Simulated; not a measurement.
# SnPd, PBE: a self-consistent calculation at fixed positions

Program: an electronic-structure code (development build), plane waves with its own PAW datasets. The cell is a crystal's, with a point defect. It was generated, and needn't be a real material.

## Input

Lengths are in Å, energies in eV and positions fractional. Keys for the starting density, mixing and convergence are left out.

```yaml
crystal:
  lattice:
    - [0.164935, 3.296254, 3.36365]
    - [3.273916, 0.177812, 3.350773]
    - [3.23943, 3.248891, 0.212298]
  atoms:
    - { symbol: Sn, position: [0.249346, 0.352044, 0.223029] }
    - { symbol: Pd, position: [0.501179, 0.537979, 0.489515] }
kpoints:
  mp_grid: { grid: [5, 5, 5], shift: [0.5, 0.0, 0.5] }
magnetization:
  spin_polarized: false
scf:
  occupations: { method: cold, width: 0.0189 }
  lower_state_search: "off"
hamiltonian:
  pseudopotentials: { kind: paw }
  xc: pbe
basis:
  ecutwfc: 420
```

## Result

- Free energy: -12996.7893 eV per cell, -6498.3946 eV per atom (its zero depends on the PAW datasets)
- Energy extrapolated to zero smearing: -12996.7893 eV per cell
- Valence electrons: 32
- k-points at the start of the run: 63
- Spin: not polarised

Electrons near each atom are the smooth valence density's integral over a sphere (radii in Å: Sn 1.40, Pd 1.40). The spheres may overlap, only waves up to 11 Å⁻¹ are summed, and the values aren't ionic charges.

| Atom | Electrons |
|---|---|
| Sn 1 | 12.10 |
| Pd 2 | 17.16 |

Long-wave Fourier components of the smooth valence density, as its integral over the cell times exp(-iG·r), in electrons:

| h k l | d, Å | Re | Im |
|---|---|---|---|
| 1 1 1 | 3.910 | -9.17 | 11.2 |
| 1 0 0 | 3.652 | -13.3 | -9.26 |
| 0 1 0 | 3.633 | -18.5 | -4.35 |
| 0 0 1 | 3.584 | -11.6 | -9.95 |
| 1 1 0 | 3.241 | 5.03 | 2.12 |
| 1 0 1 | 3.176 | 3.76 | -0.78 |
| 0 1 1 | 3.168 | 4.40 | 1.74 |
| 2 1 1 | 2.350 | 14.7 | -4.57 |
| 1 2 1 | 2.336 | 11.2 | -9.42 |
| 1 1 2 | 2.287 | 14.7 | -2.85 |
| 1 -1 0 | 2.202 | 13.0 | 5.54 |
| 1 0 -1 | 2.200 | 14.3 | -1.59 |
| 0 1 -1 | 2.195 | 12.2 | -6.83 |
| 2 2 1 | 2.027 | -11.6 | 0.74 |

This state isn't known to be the ground state.
